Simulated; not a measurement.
# Ta2S4Sn2, PBE: a self-consistent calculation at fixed positions

Program: an electronic-structure code (development build), plane waves with its own PAW datasets. The cell is a slab in vacuum. It was generated, and needn't be a real material.

## Input

Lengths are in Å, energies in eV and positions fractional. Keys for the starting density, mixing and convergence are left out.

```yaml
crystal:
  lattice:
    - [3.328006, 0.0, 0.0]
    - [-0.011661, 18.052645, 0.0]
    - [0.0, 0.0, 20.98788982]
  atoms:
    - { symbol: Ta, position: [0.480414, 0.248971, 0.50458569] }
    - { symbol: Ta, position: [0.968237, 0.73813, 0.55114519] }
    - { symbol: S, position: [0.07204, 0.164288, 0.4615019] }
    - { symbol: S, position: [0.129046, 0.659577, 0.46147988] }
    - { symbol: S, position: [0.012481, 0.335834, 0.44885481] }
    - { symbol: S, position: [0.15647, 0.832206, 0.46113491] }
    - { symbol: Sn, position: [0.116024, 0.995558, 0.45323332] }
    - { symbol: Sn, position: [0.083838, 0.499554, 0.45361632] }
kpoints:
  mp_grid: { grid: [5, 1, 1], shift: [0.5, 0.0, 0.0] }
magnetization:
  spin_polarized: false
scf:
  occupations: { method: fermi_dirac }
hamiltonian:
  pseudopotentials: { kind: paw }
  xc: pbe
basis:
  ecutwfc: 420
```

## Result

- Free energy: -35516.0503 eV per cell, -4439.5063 eV per atom (its zero depends on the PAW datasets)
- Energy extrapolated to zero smearing: -35515.9074 eV per cell
- Valence electrons: 78
- k-points at the start of the run: 3
- Spin: not polarised

Electrons near each atom are the smooth valence density's integral over a sphere (radii in Å: Ta 1.40, S 1.32, Sn 1.40). The spheres may overlap, only waves up to 11 Å⁻¹ are summed, and the values aren't ionic charges.

| Atom | Electrons |
|---|---|
| Ta 1 | 11.08 |
| Ta 2 | 10.75 |
| S 3 | 5.41 |
| S 4 | 5.16 |
| S 5 | 5.25 |
| S 6 | 5.05 |
| Sn 7 | 11.94 |
| Sn 8 | 11.95 |

Long-wave Fourier components of the smooth valence density, as its integral over the cell times exp(-iG·r), in electrons:

| h k l | d, Å | Re | Im |
|---|---|---|---|
| 0 0 1 | 20.988 | -74.1 | -9.76 |
| 0 1 0 | 18.053 | -1.13 | 0.30 |
| 0 1 1 | 13.686 | -2.81 | 0.20 |
| 0 1 -1 | 13.686 | 4.81 | 0.27 |
| 0 0 2 | 10.494 | 63.2 | 18.0 |
| 0 1 2 | 9.072 | 6.15 | -1.59 |
| 0 1 -2 | 9.072 | -7.45 | -1.77 |
| 0 2 0 | 9.026 | -8.15 | -1.35 |
| 0 2 1 | 8.292 | 9.17 | -7.17 |
| 0 2 -1 | 8.292 | 6.93 | 9.91 |
| 0 0 3 | 6.996 | -47.8 | -23.5 |
| 0 2 2 | 6.843 | -9.77 | 14.2 |
| 0 2 -2 | 6.843 | -5.84 | -17.1 |
| 0 1 3 | 6.523 | -8.25 | 3.50 |

This state isn't known to be the ground state.
